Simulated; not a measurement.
# Zr2O2Ge2, r2SCAN: a self-consistent calculation at fixed positions

Program: an electronic-structure code (development build), plane waves with its own PAW datasets. The cell is a known structure type with other elements put in, at an estimated volume. It was generated, and needn't be a real material.

## Input

Lengths are in Å, energies in eV and positions fractional. Keys for the starting density, mixing and convergence are left out.

```yaml
crystal:
  lattice:
    - [3.568409, 0.0, 0.0]
    - [0.0, 3.568409, 0.0]
    - [0.0, 0.0, 8.039057]
  atoms:
    - { symbol: Zr, position: [0.0, 0.5, 0.27] }
    - { symbol: Zr, position: [0.5, 0.0, 0.73] }
    - { symbol: O, position: [0.0, 0.5, 0.625] }
    - { symbol: O, position: [0.5, 0.0, 0.375] }
    - { symbol: Ge, position: [0.0, 0.0, 0.0] }
    - { symbol: Ge, position: [0.5, 0.5, 0.0] }
kpoints:
  mp_grid: { grid: [5, 5, 3], shift: [0.5, 0.5, 0.0] }
magnetization:
  spin_polarized: false
scf:
  occupations: { method: fermi_dirac }
  lower_state_search: "off"
hamiltonian:
  pseudopotentials: { kind: paw }
  xc: r2scan
basis:
  ecutwfc: 500
```

## Result

- Free energy: -18135.6758 eV per cell, -3022.6126 eV per atom (its zero depends on the PAW datasets)
- Energy extrapolated to zero smearing: -18135.6348 eV per cell
- Valence electrons: 64
- k-points at the start of the run: 12
- Spin: not polarised

Electrons near each atom are the smooth valence density's integral over a sphere (radii in Å: Zr 1.40, O 0.95, Ge 1.40). The spheres may overlap, only waves up to 11 Å⁻¹ are summed, and the values aren't ionic charges.

| Atom | Electrons |
|---|---|
| Zr 1 | 9.66 |
| Zr 2 | 9.66 |
| O 3 | 5.48 |
| O 4 | 5.48 |
| Ge 5 | 13.43 |
| Ge 6 | 13.43 |

Long-wave Fourier components of the smooth valence density, as its integral over the cell times exp(-iG·r), in electrons:

| h k l | d, Å | Re | Im |
|---|---|---|---|
| 0 0 1 | 8.039 | 15.5 | 0.00 |
| 0 0 2 | 4.019 | 7.46 | 0.00 |
| 0 1 1 | 3.261 | 0.00 | 5.92 |
| 0 1 -1 | 3.261 | 0.00 | -5.92 |
| 1 0 1 | 3.261 | 0.00 | -5.92 |
| 1 0 -1 | 3.261 | 0.00 | 5.92 |
| 0 0 3 | 2.680 | 27.1 | 0.00 |
| 0 1 2 | 2.668 | 0.00 | 5.93 |
| 0 1 -2 | 2.668 | 0.00 | -5.93 |
| 1 0 2 | 2.668 | 0.00 | -5.93 |
| 1 0 -2 | 2.668 | 0.00 | 5.93 |
| 1 1 0 | 2.523 | 0.30 | 0.00 |
| 1 -1 0 | 2.523 | 0.30 | 0.00 |
| 1 1 1 | 2.407 | 23.2 | 0.00 |

This state isn't known to be the ground state.
